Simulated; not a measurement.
# CrCsP2Cu7, a composed functional: a self-consistent calculation at fixed positions

Program: an electronic-structure code (development build), plane waves with its own PAW datasets. The cell is a known structure type with other elements put in, at an estimated volume. It was generated, and needn't be a real material.

## Input

Lengths are in Å, energies in eV and positions fractional. Keys for the starting density, mixing and convergence are left out.

```yaml
crystal:
  lattice:
    - [4.000743, 4.503596, 0.0]
    - [4.000743, -4.503596, 0.0]
    - [0.822683, 0.0, -5.86784]
  atoms:
    - { symbol: Cr, position: [0.5, 0.5, 0.0] }
    - { symbol: Cs, position: [0.0962, 0.9038, 0.5] }
    - { symbol: P, position: [0.0484, 0.3548, 0.9204] }
    - { symbol: P, position: [0.6452, 0.9516, 0.0796] }
    - { symbol: Cu, position: [0.8191, 0.4725, 0.769] }
    - { symbol: Cu, position: [0.5275, 0.1809, 0.231] }
    - { symbol: Cu, position: [0.5124, 0.8556, 0.8219] }
    - { symbol: Cu, position: [0.1444, 0.4876, 0.1781] }
    - { symbol: Cu, position: [0.3128, 0.3676, 0.7164] }
    - { symbol: Cu, position: [0.6324, 0.6872, 0.2836] }
    - { symbol: Cu, position: [0.9772, 0.0228, 0.0] }
kpoints:
  mp_grid: { grid: [3, 3, 3], shift: [0.5, 0.5, 0.5] }
magnetization:
  spin_polarized: false
scf:
  occupations: { method: fermi_dirac }
  lower_state_search: "off"
hamiltonian:
  pseudopotentials: { kind: paw }
  xc: { exchange: rpw86, correlation: lda }
basis:
  ecutwfc: 420
```

## Result

- Free energy: -57569.4884 eV per cell, -5233.5899 eV per atom (its zero depends on the PAW datasets)
- Energy extrapolated to zero smearing: -57569.3416 eV per cell
- Valence electrons: 166
- k-points at the start of the run: 10
- Spin: not polarised

Electrons near each atom are the smooth valence density's integral over a sphere (radii in Å: Cr 1.40, Cs 1.40, P 1.39, Cu 1.40). The spheres may overlap, only waves up to 11 Å⁻¹ are summed, and the values aren't ionic charges.

| Atom | Electrons |
|---|---|
| Cr 1 | 13.75 |
| Cs 2 | 6.75 |
| P 3 | 6.88 |
| P 4 | 6.88 |
| Cu 5 | 19.01 |
| Cu 6 | 19.01 |
| Cu 7 | 18.93 |
| Cu 8 | 18.93 |
| Cu 9 | 18.96 |
| Cu 10 | 18.96 |
| Cu 11 | 19.15 |

Long-wave Fourier components of the smooth valence density, as its integral over the cell times exp(-iG·r), in electrons:

| h k l | d, Å | Re | Im |
|---|---|---|---|
| 0 1 0 | 5.949 | -23.7 | -4.01 |
| 1 0 0 | 5.949 | -23.7 | 4.01 |
| 0 0 1 | 5.868 | 42.5 | 0.00 |
| 1 -1 0 | 4.504 | 21.1 | 17.7 |
| 0 1 1 | 4.414 | 5.06 | -10.5 |
| 1 0 1 | 4.414 | 5.06 | 10.5 |
| 0 1 -1 | 3.976 | -1.52 | 2.05 |
| 1 0 -1 | 3.976 | -1.52 | -2.05 |
| 1 1 0 | 3.962 | -16.8 | 0.00 |
| 1 -1 1 | 3.573 | 6.59 | 18.5 |
| 1 -1 -1 | 3.573 | 6.59 | 18.5 |
| 1 1 1 | 3.518 | 35.2 | 0.00 |
| 1 1 -1 | 3.091 | -11.6 | 0.00 |
| 0 2 0 | 2.975 | 28.9 | 15.8 |

This state isn't known to be the ground state.
